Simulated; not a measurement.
# RbCd4As3AlBr2, r2SCAN: a self-consistent calculation at fixed positions

Program: an electronic-structure code (development build), plane waves with its own PAW datasets. The cell is a stack of two films. It was generated, and needn't be a real material.

## Input

Lengths are in Å, energies in eV and positions fractional. Keys for the starting density, mixing and convergence are left out.

```yaml
crystal:
  lattice:
    - [3.896559, 0.107258, -0.041715]
    - [-1.855391, 3.433257, 0.089754]
    - [-0.204613, 0.390217, 20.001873]
  atoms:
    - { symbol: Rb, position: [0.029364, 0.724612, 0.484404] }
    - { symbol: Cd, position: [0.618696, 0.123708, 0.315706] }
    - { symbol: Cd, position: [0.308338, 0.481431, 0.648438] }
    - { symbol: Cd, position: [0.936136, 0.75257, 0.053803] }
    - { symbol: Cd, position: [0.298131, 0.378642, 0.20098] }
    - { symbol: As, position: [0.710059, 0.133952, 0.607143] }
    - { symbol: As, position: [0.372445, 0.418404, 0.353082] }
    - { symbol: As, position: [0.662563, 0.12572, 0.120816] }
    - { symbol: Al, position: [0.484201, 0.65203, 0.864526] }
    - { symbol: Br, position: [0.846075, 0.328296, 0.812148] }
    - { symbol: Br, position: [0.176325, 0.914449, 0.934423] }
kpoints:
  mp_grid: { grid: [5, 5, 1], shift: [0.0, 0.5, 0.0] }
magnetization:
  spin_polarized: false
scf:
  occupations: { method: fermi_dirac }
  lower_state_search: "off"
hamiltonian:
  pseudopotentials: { kind: paw }
  xc: r2scan
basis:
  ecutwfc: 500
```

## Result

- Free energy: -57068.0295 eV per cell, -5188.0027 eV per atom (its zero depends on the PAW datasets)
- Energy extrapolated to zero smearing: -57067.9689 eV per cell
- Valence electrons: 151
- k-points at the start of the run: 13
- Spin: not polarised

Electrons near each atom are the smooth valence density's integral over a sphere (radii in Å: Rb 1.40, Cd 1.40, As 1.40, Al 1.40, Br 1.40). The spheres may overlap, only waves up to 11 Å⁻¹ are summed, and the values aren't ionic charges.

| Atom | Electrons |
|---|---|
| Rb 1 | 7.50 |
| Cd 2 | 19.42 |
| Cd 3 | 19.04 |
| Cd 4 | 18.84 |
| Cd 5 | 18.68 |
| As 6 | 14.40 |
| As 7 | 14.93 |
| As 8 | 14.23 |
| Al 9 | 2.17 |
| Br 10 | 6.24 |
| Br 11 | 6.27 |

Long-wave Fourier components of the smooth valence density, as its integral over the cell times exp(-iG·r), in electrons:

| h k l | d, Å | Re | Im |
|---|---|---|---|
| 0 0 1 | 19.986 | -2.85 | -30.0 |
| 0 0 2 | 9.993 | -11.7 | -28.6 |
| 0 0 3 | 6.662 | 27.1 | 6.80 |
| 0 0 4 | 4.997 | -37.7 | -19.8 |
| 0 0 5 | 3.997 | 0.53 | -9.25 |
| 0 1 0 | 3.481 | -8.81 | -24.9 |
| 1 0 0 | 3.479 | -15.3 | -1.00 |
| 0 1 1 | 3.453 | -5.43 | 11.1 |
| 1 0 -1 | 3.428 | 17.7 | -7.53 |
| 1 0 1 | 3.427 | 18.8 | 22.7 |
| 0 1 -1 | 3.406 | 24.7 | 20.6 |
| 0 0 6 | 3.331 | 23.3 | 9.46 |
| 0 1 2 | 3.329 | 10.8 | 37.3 |
| 1 -1 0 | 3.320 | -3.95 | 9.67 |

This state isn't known to be the ground state.
